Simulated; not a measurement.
# Rh2Mn4, r2SCAN: a self-consistent calculation at fixed positions

Program: an electronic-structure code (development build), plane waves with its own PAW datasets. The system is an isolated atom, molecule or cluster in a periodic box.

## Input

Lengths are in Å, energies in eV and positions fractional. Keys for the starting density, mixing and convergence are left out.

```yaml
crystal:
  lattice:
    - [14.175673, 0.0, 0.0]
    - [0.0, 14.175673, 0.0]
    - [0.0, 0.0, 14.175673]
  atoms:
    - { symbol: Rh, position: [0.5, 0.5, 0.5] }
    - { symbol: Mn, position: [0.632616281, 0.5, 0.588388277] }
    - { symbol: Mn, position: [0.5, 0.632616281, 0.588388277] }
    - { symbol: Mn, position: [0.5, 0.367383719, 0.588388277] }
    - { symbol: Mn, position: [0.367383719, 0.5, 0.588388277] }
    - { symbol: Rh, position: [0.632616281, 0.367383719, 0.676776554] }
kpoints:
  mp_grid: { grid: [1, 1, 1], shift: [0.0, 0.0, 0.0] }
magnetization:
  spin_polarized: false
scf:
  occupations: { method: fermi_dirac }
  lower_state_search: "off"
hamiltonian:
  pseudopotentials: { kind: paw }
  xc: r2scan
basis:
  ecutwfc: 500
```

## Result

- Free energy: -28421.3951 eV per cell, -4736.8992 eV per atom (its zero depends on the PAW datasets)
- Energy extrapolated to zero smearing: -28420.9929 eV per cell
- Valence electrons: 94
- k-points at the start of the run: 1
- Spin: not polarised

Electrons near each atom are the smooth valence density's integral over a sphere (radii in Å: Rh 1.40, Mn 1.40). The spheres may overlap, only waves up to 11 Å⁻¹ are summed, and the values aren't ionic charges.

| Atom | Electrons |
|---|---|
| Rh 1 | 16.55 |
| Mn 2 | 14.51 |
| Mn 3 | 14.22 |
| Mn 4 | 14.51 |
| Mn 5 | 14.22 |
| Rh 6 | 16.20 |

Long-wave Fourier components of the smooth valence density, as its integral over the cell times exp(-iG·r), in electrons:

| h k l | d, Å | Re | Im |
|---|---|---|---|
| 0 0 1 | 14.176 | -73.9 | 45.8 |
| 0 1 0 | 14.176 | -77.1 | -12.4 |
| 1 0 0 | 14.176 | -77.1 | 12.4 |
| 0 1 1 | 10.024 | 72.9 | -29.8 |
| 0 1 -1 | 10.024 | 51.2 | 40.7 |
| 1 0 1 | 10.024 | 51.2 | -40.7 |
| 1 0 -1 | 10.024 | 72.9 | 29.8 |
| 1 1 0 | 10.024 | 71.5 | 0.00 |
| 1 -1 0 | 10.024 | 53.6 | -16.3 |
| 1 1 1 | 8.184 | -55.4 | 34.4 |
| 1 1 -1 | 8.184 | -55.4 | -34.4 |
| 1 -1 1 | 8.184 | -33.2 | 26.0 |
| 1 -1 -1 | 8.184 | -61.8 | -11.8 |
| 0 0 2 | 7.088 | 30.8 | -61.9 |

This state isn't known to be the ground state.
